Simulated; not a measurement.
# Os6Hf2, r2SCAN: a self-consistent calculation at fixed positions

Program: an electronic-structure code (development build), plane waves with its own PAW datasets. The cell is a known structure type with other elements put in, at an estimated volume. It was generated, and needn't be a real material.

## Input

Lengths are in Å, energies in eV and positions fractional. Keys for the starting density, mixing and convergence are left out.

```yaml
crystal:
  lattice:
    - [3.995628, 0.0, 3.995628]
    - [0.0, 3.995628, 0.0]
    - [3.995628, 0.0, -3.995628]
  atoms:
    - { symbol: Os, position: [0.25, 0.5, 0.75], spin: 2.0 }
    - { symbol: Os, position: [0.75, 0.5, 0.25], spin: 2.0 }
    - { symbol: Os, position: [0.0, 0.0, 0.5], spin: 2.0 }
    - { symbol: Os, position: [0.5, 0.0, 0.0], spin: 2.0 }
    - { symbol: Os, position: [0.25, 0.5, 0.25], spin: 2.0 }
    - { symbol: Os, position: [0.75, 0.5, 0.75], spin: 2.0 }
    - { symbol: Hf, position: [0.0, 0.0, 0.0] }
    - { symbol: Hf, position: [0.5, 0.0, 0.5] }
kpoints:
  mp_grid: { grid: [3, 5, 3], shift: [0.0, 0.0, 0.0] }
magnetization:
  spin_polarized: true
  magnetic_field: 6.02
scf:
  occupations: { method: fermi_dirac, width: 0.0153 }
hamiltonian:
  pseudopotentials: { kind: paw }
  xc: r2scan
basis:
  ecutwfc: 500
```

## Result

- Free energy: -99852.4986 eV per cell, -12481.5623 eV per atom (its zero depends on the PAW datasets)
- Energy extrapolated to zero smearing: -99852.4953 eV per cell
- Valence electrons: 148
- k-points at the start of the run: 9
- Spin: collinear
- Total spin moment of the cell: about 0.6 μB

Electrons near each atom are the smooth valence density's integral over a sphere (radii in Å: Os 1.40, Hf 1.40). The spheres may overlap, only waves up to 11 Å⁻¹ are summed, and the values aren't ionic charges. The spin moments are the program's own, from other spheres that don't overlap.

| Atom | Electrons | Spin moment, μB |
|---|---|---|
| Os 1 | 14.96 | 0.14 |
| Os 2 | 14.96 | 0.14 |
| Os 3 | 14.95 | 0.03 |
| Os 4 | 14.95 | 0.03 |
| Os 5 | 14.96 | 0.14 |
| Os 6 | 14.96 | 0.14 |
| Hf 7 | 24.30 | -0.01 |
| Hf 8 | 24.30 | -0.01 |

Long-wave Fourier components of the smooth valence density, as its integral over the cell times exp(-iG·r), in electrons:

| h k l | d, Å | Re | Im |
|---|---|---|---|
| 0 1 0 | 3.996 | 17.8 | 0.00 |
| 1 0 1 | 3.996 | 17.8 | 0.00 |
| 1 0 -1 | 3.996 | 17.8 | 0.00 |
| 0 0 2 | 2.825 | 16.3 | 0.00 |
| 1 1 1 | 2.825 | 16.3 | 0.00 |
| 1 1 -1 | 2.825 | 16.3 | 0.00 |
| 1 -1 1 | 2.825 | 16.3 | 0.00 |
| 1 -1 -1 | 2.825 | 16.3 | 0.00 |
| 2 0 0 | 2.825 | 16.3 | 0.00 |
| 0 1 2 | 2.307 | 67.0 | 0.00 |
| 0 1 -2 | 2.307 | 67.0 | 0.00 |
| 2 1 0 | 2.307 | 67.0 | 0.00 |
| 2 -1 0 | 2.307 | 67.0 | 0.00 |
| 0 2 0 | 1.998 | 54.5 | 0.00 |

This state isn't known to be the ground state.
